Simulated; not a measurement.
# Br6TeCs2, r2SCAN: a self-consistent calculation at fixed positions

Program: an electronic-structure code (development build), plane waves with its own PAW datasets. The cell is strained, with displaced atoms. It was generated, and needn't be a real material.

## Input

Lengths are in Å, energies in eV and positions fractional. Keys for the starting density, mixing and convergence are left out.

```yaml
crystal:
  lattice:
    - [-0.132311, 5.306621, 5.273405]
    - [5.215736, -0.037362, 5.178456]
    - [5.406032, 5.401968, -0.227658]
  atoms:
    - { symbol: Br, position: [0.761868, 0.279217, 0.23862] }
    - { symbol: Br, position: [0.22971, 0.78715, 0.243019] }
    - { symbol: Br, position: [0.225384, 0.768533, 0.718094] }
    - { symbol: Br, position: [0.732598, 0.226756, 0.752702] }
    - { symbol: Br, position: [0.25399, 0.252975, 0.729999] }
    - { symbol: Br, position: [0.752631, 0.760745, 0.240288] }
    - { symbol: Te, position: [0.001511, 0.994377, 0.982173] }
    - { symbol: Cs, position: [0.309093, 0.233772, 0.190187] }
    - { symbol: Cs, position: [0.75824, 0.734956, 0.813976] }
kpoints:
  mp_grid: { grid: [3, 3, 3], shift: [0.0, 0.0, 0.0] }
magnetization:
  spin_polarized: false
scf:
  occupations: { method: fermi_dirac }
  lower_state_search: "off"
hamiltonian:
  pseudopotentials: { kind: paw }
  xc: r2scan
basis:
  ecutwfc: 500
```

## Result

- Free energy: -35134.0096 eV per cell, -3903.7788 eV per atom (its zero depends on the PAW datasets)
- Energy extrapolated to zero smearing: -35134.0095 eV per cell
- Valence electrons: 76
- k-points at the start of the run: 14
- Spin: not polarised

Electrons near each atom are the smooth valence density's integral over a sphere (radii in Å: Br 1.40, Te 1.40, Cs 1.40). The spheres may overlap, only waves up to 11 Å⁻¹ are summed, and the values aren't ionic charges.

| Atom | Electrons |
|---|---|
| Br 1 | 6.06 |
| Br 2 | 6.10 |
| Br 3 | 6.09 |
| Br 4 | 6.11 |
| Br 5 | 6.08 |
| Br 6 | 6.13 |
| Te 7 | 13.85 |
| Cs 8 | 6.70 |
| Cs 9 | 6.71 |

Long-wave Fourier components of the smooth valence density, as the integral over the cell of the density times exp(-iG·r), in electrons:

| h k l | d, Å | Re | Im |
|---|---|---|---|
| 0 0 1 | 6.390 | 18.0 | 1.31 |
| 1 0 0 | 6.241 | 12.9 | 0.45 |
| 0 1 0 | 6.095 | 15.6 | 0.28 |
| 1 1 1 | 6.037 | 6.82 | 1.89 |
| 1 0 1 | 5.372 | 11.7 | 5.19 |
| 0 1 1 | 5.370 | 12.1 | 1.32 |
| 1 1 0 | 5.331 | 11.2 | 1.99 |
| 1 0 -1 | 3.902 | 10.1 | -0.23 |
| 0 1 -1 | 3.831 | 10.8 | -0.65 |
| 1 1 2 | 3.816 | 9.72 | 0.60 |
| 1 -1 0 | 3.779 | 11.3 | -5.71 |
| 2 1 1 | 3.739 | 10.5 | -2.67 |
| 1 2 1 | 3.675 | 10.6 | 3.00 |
| 0 1 2 | 3.307 | 4.26 | 2.21 |

This state isn't known to be the ground state.
